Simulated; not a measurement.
# Sb2Tm6Fe, r2SCAN: a self-consistent calculation at fixed positions

Program: an electronic-structure code (development build), plane waves with its own PAW datasets. The cell is strained, with displaced atoms. It was generated, and needn't be a real material.

## Input

Lengths are in Å, energies in eV and positions fractional. Keys for the starting density, mixing and convergence are left out.

```yaml
crystal:
  lattice:
    - [8.179954, 0.007772, 0.005617]
    - [-4.083246, 7.114316, -0.080344]
    - [0.00289, -0.046058, 4.146651]
  atoms:
    - { symbol: Sb, position: [0.345588, 0.659341, 0.985185] }
    - { symbol: Sb, position: [0.648661, 0.326549, 0.987188] }
    - { symbol: Tm, position: [0.255076, 0.00731, 0.016879] }
    - { symbol: Tm, position: [0.763411, 0.776701, 0.959092] }
    - { symbol: Tm, position: [0.970292, 0.235729, 0.04299] }
    - { symbol: Tm, position: [0.60394, 0.984774, 0.479222] }
    - { symbol: Tm, position: [0.353163, 0.377861, 0.493347] }
    - { symbol: Tm, position: [0.00061, 0.603468, 0.493093] }
    - { symbol: Fe, position: [0.030694, 0.024859, 0.516378] }
kpoints:
  mp_grid: { grid: [3, 3, 4], shift: [0.0, 0.0, 0.0] }
magnetization:
  spin_polarized: false
scf:
  occupations: { method: fermi_dirac }
  lower_state_search: standard
hamiltonian:
  pseudopotentials: { kind: paw }
  xc: r2scan
basis:
  ecutwfc: 500
```

## Result

- Free energy: -95019.9630 eV per cell, -10557.7737 eV per atom (its zero depends on the PAW datasets)
- Energy extrapolated to zero smearing: -95019.0370 eV per cell
- Valence electrons: 184
- k-points at the start of the run: 19
- Spin: not polarised

Electrons near each atom are the smooth valence density's integral over a sphere (radii in Å: Sb 1.40, Tm 1.40, Fe 1.40). The spheres may overlap, only waves up to 11 Å⁻¹ are summed, and the values aren't ionic charges.

| Atom | Electrons |
|---|---|
| Sb 1 | 13.32 |
| Sb 2 | 13.26 |
| Tm 3 | 20.92 |
| Tm 4 | 20.89 |
| Tm 5 | 20.93 |
| Tm 6 | 20.86 |
| Tm 7 | 20.88 |
| Tm 8 | 20.79 |
| Fe 9 | 15.57 |

Long-wave Fourier components of the smooth valence density, as its integral over the cell times exp(-iG·r), in electrons:

| h k l | d, Å | Re | Im |
|---|---|---|---|
| 0 1 0 | 7.117 | 17.0 | -4.04 |
| 1 0 0 | 7.098 | 12.7 | -3.42 |
| 1 -1 0 | 7.086 | 11.8 | 6.35 |
| 0 0 1 | 4.146 | 7.77 | -2.79 |
| 1 1 0 | 4.108 | -11.6 | 4.53 |
| 1 -2 0 | 4.101 | 0.60 | 5.73 |
| 2 -1 0 | 4.090 | -8.74 | -12.2 |
| 0 1 -1 | 3.617 | 16.6 | 2.77 |
| 1 -1 1 | 3.598 | 7.04 | 4.41 |
| 1 0 -1 | 3.595 | 3.93 | 10.6 |
| 1 0 1 | 3.565 | -4.36 | 5.85 |
| 1 -1 -1 | 3.560 | 0.09 | -9.33 |
| 0 2 0 | 3.558 | 7.87 | 0.15 |
| 2 0 0 | 3.549 | 3.88 | 5.12 |

This state isn't known to be the ground state.
